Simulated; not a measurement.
# F6MgPd, r2SCAN: a self-consistent calculation at fixed positions

Program: an electronic-structure code (development build), plane waves with its own PAW datasets. The cell is strained, with displaced atoms. It was generated, and needn't be a real material.

## Input

Lengths are in Å, energies in eV and positions fractional. Keys for the starting density, mixing and convergence are left out.

```yaml
crystal:
  lattice:
    - [2.613299, 4.394027, -0.08771]
    - [-2.540017, 4.351718, 0.006397]
    - [-0.109338, -2.957606, 4.623266]
  atoms:
    - { symbol: F, position: [0.272008, 0.649297, 0.772358] }
    - { symbol: F, position: [0.918625, 0.256265, 0.756219] }
    - { symbol: F, position: [0.589375, 0.924562, 0.717619] }
    - { symbol: F, position: [0.751136, 0.362597, 0.236255] }
    - { symbol: F, position: [0.093963, 0.732025, 0.17865] }
    - { symbol: F, position: [0.350465, 0.133543, 0.187602] }
    - { symbol: Mg, position: [0.541825, 0.55109, 0.521989] }
    - { symbol: Pd, position: [0.990602, 0.05198, 0.030362] }
kpoints:
  mp_grid: { grid: [4, 4, 4], shift: [0.0, 0.0, 0.0] }
magnetization:
  spin_polarized: false
scf:
  occupations: { method: fermi_dirac }
  lower_state_search: "off"
hamiltonian:
  pseudopotentials: { kind: paw }
  xc: r2scan
basis:
  ecutwfc: 500
```

## Result

- Free energy: -13769.8244 eV per cell, -1721.2280 eV per atom (its zero depends on the PAW datasets)
- Energy extrapolated to zero smearing: -13769.8243 eV per cell
- Valence electrons: 70
- k-points at the start of the run: 36
- Spin: not polarised

Electrons near each atom are the smooth valence density's integral over a sphere (radii in Å: F 0.96, Mg 1.40, Pd 1.40). The spheres may overlap, only waves up to 11 Å⁻¹ are summed, and the values aren't ionic charges.

| Atom | Electrons |
|---|---|
| F 1 | 6.66 |
| F 2 | 6.71 |
| F 3 | 6.76 |
| F 4 | 6.84 |
| F 5 | 6.73 |
| F 6 | 6.77 |
| Mg 7 | 9.76 |
| Pd 8 | 18.21 |

Long-wave Fourier components of the smooth valence density, as the integral over the cell of the density times exp(-iG·r), in electrons:

| h k l | d, Å | Re | Im |
|---|---|---|---|
| 0 0 1 | 4.593 | 11.5 | -0.42 |
| 0 1 0 | 4.224 | 6.56 | -3.35 |
| 1 0 0 | 4.201 | 6.89 | 0.77 |
| 1 1 -1 | 4.189 | 5.55 | 3.60 |
| 1 0 -1 | 3.821 | 23.9 | -0.02 |
| 0 1 -1 | 3.676 | 24.1 | -4.99 |
| 1 1 0 | 3.662 | 21.9 | -8.73 |
| 0 1 1 | 2.744 | 10.4 | -5.94 |
| 1 1 -2 | 2.730 | 10.7 | -2.71 |
| 1 0 1 | 2.676 | 16.5 | -9.19 |
| 1 -1 0 | 2.575 | 1.11 | 4.31 |
| 2 1 -1 | 2.554 | -2.44 | -1.90 |
| 1 2 -1 | 2.519 | 4.31 | -4.88 |
| 1 0 -2 | 2.390 | 3.40 | 2.72 |

This state isn't known to be the ground state.
